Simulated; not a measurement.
# Ti3C3, PBE +U: a self-consistent calculation at fixed positions

Program: an electronic-structure code (development build), plane waves with its own PAW datasets. The cell is a slab in vacuum. It was generated, and needn't be a real material.

## Input

Lengths are in Å, energies in eV and positions fractional. Keys for the starting density, mixing and convergence are left out.

```yaml
crystal:
  lattice:
    - [2.959204, 0.0, 0.0]
    - [-1.350742, -5.022458, 0.0]
    - [0.0, 0.0, 20.04611416]
  atoms:
    - { symbol: Ti, position: [0.113312, 0.881252, 0.42402233] }
    - { symbol: Ti, position: [0.314675, 0.4113, 0.48633583] }
    - { symbol: Ti, position: [0.636682, 0.951101, 0.55230099] }
    - { symbol: C, position: [0.672754, 0.180783, 0.45907297] }
    - { symbol: C, position: [0.947625, 0.685804, 0.51077298] }
    - { symbol: C, position: [0.351825, 0.306165, 0.57597767] }
kpoints:
  mp_grid: { grid: [6, 4, 1], shift: [0.0, 0.5, 0.0] }
magnetization:
  spin_polarized: false
scf:
  occupations: { method: fermi_dirac }
  lower_state_search: "off"
hamiltonian:
  pseudopotentials: { kind: paw }
  xc: pbe
  hubbard:
    projectors: all-electron-ortho-atomic
    sites: [{ species: Ti, l: d, u: 5.61, j: 0.91 }]
efield:
  axis: 3
  dipole_correction: true
  amplitude: -0.101
basis:
  ecutwfc: 420
```

## Result

- Free energy: -8234.4838 eV per cell, -1372.4140 eV per atom (its zero depends on the PAW datasets)
- Energy extrapolated to zero smearing: -8234.4400 eV per cell
- Valence electrons: 48
- k-points at the start of the run: 12
- Spin: not polarised

Electrons near each atom are the smooth valence density's integral over a sphere (radii in Å: Ti 1.40, C 1.06). The spheres may overlap, only waves up to 11 Å⁻¹ are summed, and the values aren't ionic charges.

| Atom | Electrons |
|---|---|
| Ti 1 | 11.08 |
| Ti 2 | 12.12 |
| Ti 3 | 11.05 |
| C 4 | 4.02 |
| C 5 | 4.00 |
| C 6 | 3.53 |

Eigenvalues of the Hubbard occupation matrices (for one spin):

- Ti 1 3d: 0.11 0.12 0.15 0.41 0.47
- Ti 2 3d: 0.15 0.19 0.21 0.40 0.46
- Ti 3 3d: 0.12 0.16 0.19 0.35 0.42

Long-wave Fourier components of the smooth valence density, as its integral over the cell times exp(-iG·r), in electrons:

| h k l | d, Å | Re | Im |
|---|---|---|---|
| 0 0 1 | 20.046 | -44.8 | -1.51 |
| 0 0 2 | 10.023 | 36.1 | 2.48 |
| 0 0 3 | 6.682 | -24.4 | -2.64 |
| 0 1 0 | 5.022 | 6.83 | 0.97 |
| 0 0 4 | 5.011 | 12.6 | 2.05 |
| 0 1 1 | 4.872 | -3.55 | -1.23 |
| 0 1 -1 | 4.872 | -7.78 | -0.04 |
| 0 1 2 | 4.490 | -0.76 | 0.33 |
| 0 1 -2 | 4.490 | 5.72 | -0.93 |
| 0 1 3 | 4.015 | 4.75 | 1.81 |
| 0 1 -3 | 4.015 | -0.92 | 1.39 |
| 0 0 5 | 4.009 | -2.80 | -0.97 |
| 0 1 4 | 3.547 | -7.44 | -4.83 |
| 0 1 -4 | 3.547 | -5.53 | -1.09 |

This state isn't known to be the ground state.
